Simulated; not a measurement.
# Mn4Ge4Y4, r2SCAN: a self-consistent calculation at fixed positions

Program: an electronic-structure code (development build), plane waves with its own PAW datasets. The cell is strained, with displaced atoms. It was generated, and needn't be a real material.

## Input

Lengths are in Å, energies in eV and positions fractional. Keys for the starting density, mixing and convergence are left out.

```yaml
crystal:
  lattice:
    - [7.086684, 0.005992, -0.009665]
    - [0.003494, 4.15773, -0.005997]
    - [-0.011211, -0.011929, 8.219369]
  atoms:
    - { symbol: Mn, position: [0.165783, 0.265314, 0.043655] }
    - { symbol: Mn, position: [0.352297, 0.74549, 0.548948] }
    - { symbol: Mn, position: [0.658547, 0.230834, 0.442417] }
    - { symbol: Mn, position: [0.866001, 0.744865, 0.942933] }
    - { symbol: Ge, position: [0.26825, 0.217982, 0.378853] }
    - { symbol: Ge, position: [0.204269, 0.682195, 0.876275] }
    - { symbol: Ge, position: [0.765756, 0.258639, 0.117785] }
    - { symbol: Ge, position: [0.709107, 0.737405, 0.624524] }
    - { symbol: "Y", position: [0.041931, 0.235417, 0.65055] }
    - { symbol: "Y", position: [0.451936, 0.782365, 0.208592] }
    - { symbol: "Y", position: [0.536042, 0.246555, 0.807352] }
    - { symbol: "Y", position: [0.959109, 0.750753, 0.310834] }
kpoints:
  mp_grid: { grid: [3, 4, 3], shift: [0.5, 0.0, 0.0] }
magnetization:
  spin_polarized: false
scf:
  occupations: { method: fermi_dirac }
  lower_state_search: "off"
hamiltonian:
  pseudopotentials: { kind: paw }
  xc: r2scan
basis:
  ecutwfc: 500
```

## Result

- Free energy: -48266.3008 eV per cell, -4022.1917 eV per atom (its zero depends on the PAW datasets)
- Energy extrapolated to zero smearing: -48265.9989 eV per cell
- Valence electrons: 160
- k-points at the start of the run: 19
- Spin: not polarised

Electrons near each atom are the smooth valence density's integral over a sphere (radii in Å: Mn 1.40, Ge 1.40, Y 1.40). The spheres may overlap, only waves up to 11 Å⁻¹ are summed, and the values aren't ionic charges.

| Atom | Electrons |
|---|---|
| Mn 1 | 14.36 |
| Mn 2 | 14.41 |
| Mn 3 | 14.34 |
| Mn 4 | 14.29 |
| Ge 5 | 13.26 |
| Ge 6 | 13.24 |
| Ge 7 | 13.05 |
| Ge 8 | 13.16 |
| Y 9 | 8.88 |
| Y 10 | 8.93 |
| Y 11 | 8.82 |
| Y 12 | 8.86 |

Long-wave Fourier components of the smooth valence density, as the integral over the cell of the density times exp(-iG·r), in electrons:

| h k l | d, Å | Re | Im |
|---|---|---|---|
| 0 0 1 | 8.219 | -3.02 | -0.48 |
| 1 0 0 | 7.087 | 0.59 | -1.71 |
| 1 0 -1 | 5.374 | 23.0 | -1.46 |
| 1 0 1 | 5.360 | 22.8 | 0.47 |
| 0 1 0 | 4.158 | -2.11 | -0.82 |
| 0 0 2 | 4.110 | 21.9 | 2.07 |
| 0 1 -1 | 3.714 | 13.6 | 5.24 |
| 0 1 1 | 3.706 | -27.7 | -6.78 |
| 1 1 0 | 3.589 | -3.90 | 4.01 |
| 1 -1 0 | 3.583 | -3.08 | 0.69 |
| 1 0 -2 | 3.559 | -10.7 | -4.76 |
| 1 0 2 | 3.551 | 18.6 | 0.68 |
| 2 0 0 | 3.543 | -32.3 | -3.75 |
| 1 1 -1 | 3.294 | -0.88 | 10.7 |

This state isn't known to be the ground state. Spin polarisation was switched off, and a magnetic state may lie much lower.
